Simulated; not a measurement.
# P2Na6, r2SCAN: a self-consistent calculation at fixed positions

Program: an electronic-structure code (development build), plane waves with its own PAW datasets. The cell is a known structure type with other elements put in, then strained and with its atoms displaced. It was generated, and needn't be a real material.

## Input

Lengths are in Å, energies in eV and positions fractional. Keys for the starting density, mixing and convergence are left out.

```yaml
crystal:
  lattice:
    - [4.985354, -0.011609, 0.019802]
    - [-2.50273, 4.242355, -0.001738]
    - [0.034958, 0.016641, 8.959965]
  atoms:
    - { symbol: P, position: [0.259869, 0.690747, 0.234538] }
    - { symbol: P, position: [0.67876, 0.376264, 0.762447] }
    - { symbol: Na, position: [0.922498, 0.044925, 0.238849] }
    - { symbol: Na, position: [0.063616, 0.052384, 0.747963] }
    - { symbol: Na, position: [0.326115, 0.643486, 0.565417] }
    - { symbol: Na, position: [0.645979, 0.360052, 0.133197] }
    - { symbol: Na, position: [0.260115, 0.60933, 0.959164] }
    - { symbol: Na, position: [0.676539, 0.328378, 0.416608] }
kpoints:
  mp_grid: { grid: [4, 4, 2], shift: [0.5, 0.5, 0.5] }
magnetization:
  spin_polarized: false
scf:
  occupations: { method: fermi_dirac }
  lower_state_search: "off"
hamiltonian:
  pseudopotentials: { kind: paw }
  xc: r2scan
basis:
  ecutwfc: 500
```

## Result

- Free energy: -10452.5795 eV per cell, -1306.5724 eV per atom (its zero depends on the PAW datasets)
- Energy extrapolated to zero smearing: -10452.5789 eV per cell
- Valence electrons: 64
- k-points at the start of the run: 16
- Spin: not polarised

Electrons near each atom are the smooth valence density's integral over a sphere (radii in Å: P 1.39, Na 1.40). The spheres may overlap, only waves up to 11 Å⁻¹ are summed, and the values aren't ionic charges.

| Atom | Electrons |
|---|---|
| P 1 | 4.44 |
| P 2 | 4.26 |
| Na 3 | 8.37 |
| Na 4 | 8.36 |
| Na 5 | 8.24 |
| Na 6 | 8.33 |
| Na 7 | 8.35 |
| Na 8 | 8.28 |

Long-wave Fourier components of the smooth valence density, as the integral over the cell of the density times exp(-iG·r), in electrons:

| h k l | d, Å | Re | Im |
|---|---|---|---|
| 0 0 1 | 8.960 | 0.08 | -4.88 |
| 0 0 2 | 4.480 | -7.32 | -4.20 |
| 1 -1 0 | 4.306 | -4.79 | 2.43 |
| 1 0 0 | 4.288 | 0.03 | -1.27 |
| 0 1 0 | 4.237 | -8.02 | -5.37 |
| 1 -1 1 | 3.888 | -1.70 | 5.14 |
| 1 0 1 | 3.881 | 15.3 | -0.03 |
| 1 -1 -1 | 3.873 | 3.96 | -4.52 |
| 1 0 -1 | 3.855 | -9.91 | -5.33 |
| 0 1 1 | 3.836 | -7.03 | 1.92 |
| 0 1 -1 | 3.824 | 4.49 | 0.12 |
| 1 -1 2 | 3.112 | -15.3 | 1.26 |
| 1 0 2 | 3.111 | -16.1 | -5.30 |
| 1 -1 -2 | 3.097 | -17.5 | 6.00 |

This state isn't known to be the ground state.
